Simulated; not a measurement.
# Cs2SbAgCl6, PBE: a self-consistent calculation at fixed positions

Program: an electronic-structure code (development build), plane waves with its own PAW datasets. The cell matches entry 1546185 of the Crystallography Open Database, at 1.001 times its volume per atom.

## Input

Lengths are in Å, energies in eV and positions fractional. Keys for the starting density, mixing and convergence are left out.

```yaml
crystal:
  lattice:
    - [0.0, 5.332995, 5.332995]
    - [5.332995, 0.0, 5.332995]
    - [5.332995, 5.332995, 0.0]
  atoms:
    - { symbol: Cs, position: [0.25, 0.25, 0.25] }
    - { symbol: Cs, position: [0.75, 0.75, 0.75] }
    - { symbol: Sb, position: [0.0, 0.0, 0.0] }
    - { symbol: Ag, position: [0.5, 0.5, 0.5] }
    - { symbol: Cl, position: [0.75373, 0.24627, 0.24627] }
    - { symbol: Cl, position: [0.24627, 0.75373, 0.24627] }
    - { symbol: Cl, position: [0.24627, 0.75373, 0.75373] }
    - { symbol: Cl, position: [0.75373, 0.24627, 0.75373] }
    - { symbol: Cl, position: [0.24627, 0.24627, 0.75373] }
    - { symbol: Cl, position: [0.75373, 0.75373, 0.24627] }
kpoints:
  mp_grid: { grid: [3, 3, 3], shift: [0.0, 0.0, 0.0] }
magnetization:
  spin_polarized: false
scf:
  occupations: { method: gaussian, width: 0.1839 }
  lower_state_search: "off"
hamiltonian:
  pseudopotentials: { kind: paw }
  xc: pbe
basis:
  ecutwfc: 420
```

## Result

- Free energy: -31906.5207 eV per cell, -3190.6521 eV per atom (its zero depends on the PAW datasets)
- Energy extrapolated to zero smearing: -31906.5207 eV per cell
- Valence electrons: 94
- k-points at the start of the run: 4
- Spin: not polarised

Electrons near each atom are the smooth valence density's integral over a sphere (radii in Å: Cs 1.40, Sb 1.40, Ag 1.40, Cl 1.28). The spheres may overlap, only waves up to 11 Å⁻¹ are summed, and the values aren't ionic charges.

| Atom | Electrons |
|---|---|
| Cs 1 | 6.68 |
| Cs 2 | 6.68 |
| Sb 3 | 12.85 |
| Ag 4 | 17.88 |
| Cl 5 | 6.22 |
| Cl 6 | 6.22 |
| Cl 7 | 6.22 |
| Cl 8 | 6.22 |
| Cl 9 | 6.22 |
| Cl 10 | 6.22 |

Long-wave Fourier components of the smooth valence density, as its integral over the cell times exp(-iG·r), in electrons:

| h k l | d, Å | Re | Im |
|---|---|---|---|
| 0 0 1 | 6.158 | -3.47 | 0.00 |
| 0 1 0 | 6.158 | -3.47 | 0.00 |
| 1 0 0 | 6.158 | -3.47 | 0.00 |
| 1 1 1 | 6.158 | -3.47 | 0.00 |
| 0 1 1 | 5.333 | 27.8 | 0.00 |
| 1 0 1 | 5.333 | 27.8 | 0.00 |
| 1 1 0 | 5.333 | 27.8 | 0.00 |
| 0 1 -1 | 3.771 | 24.2 | 0.00 |
| 1 0 -1 | 3.771 | 24.2 | 0.00 |
| 1 1 2 | 3.771 | 24.2 | 0.00 |
| 1 2 1 | 3.771 | 24.2 | 0.00 |
| 1 -1 0 | 3.771 | 24.2 | 0.00 |
| 2 1 1 | 3.771 | 24.2 | 0.00 |
| 0 1 2 | 3.216 | -4.21 | 0.00 |

This state isn't known to be the ground state.
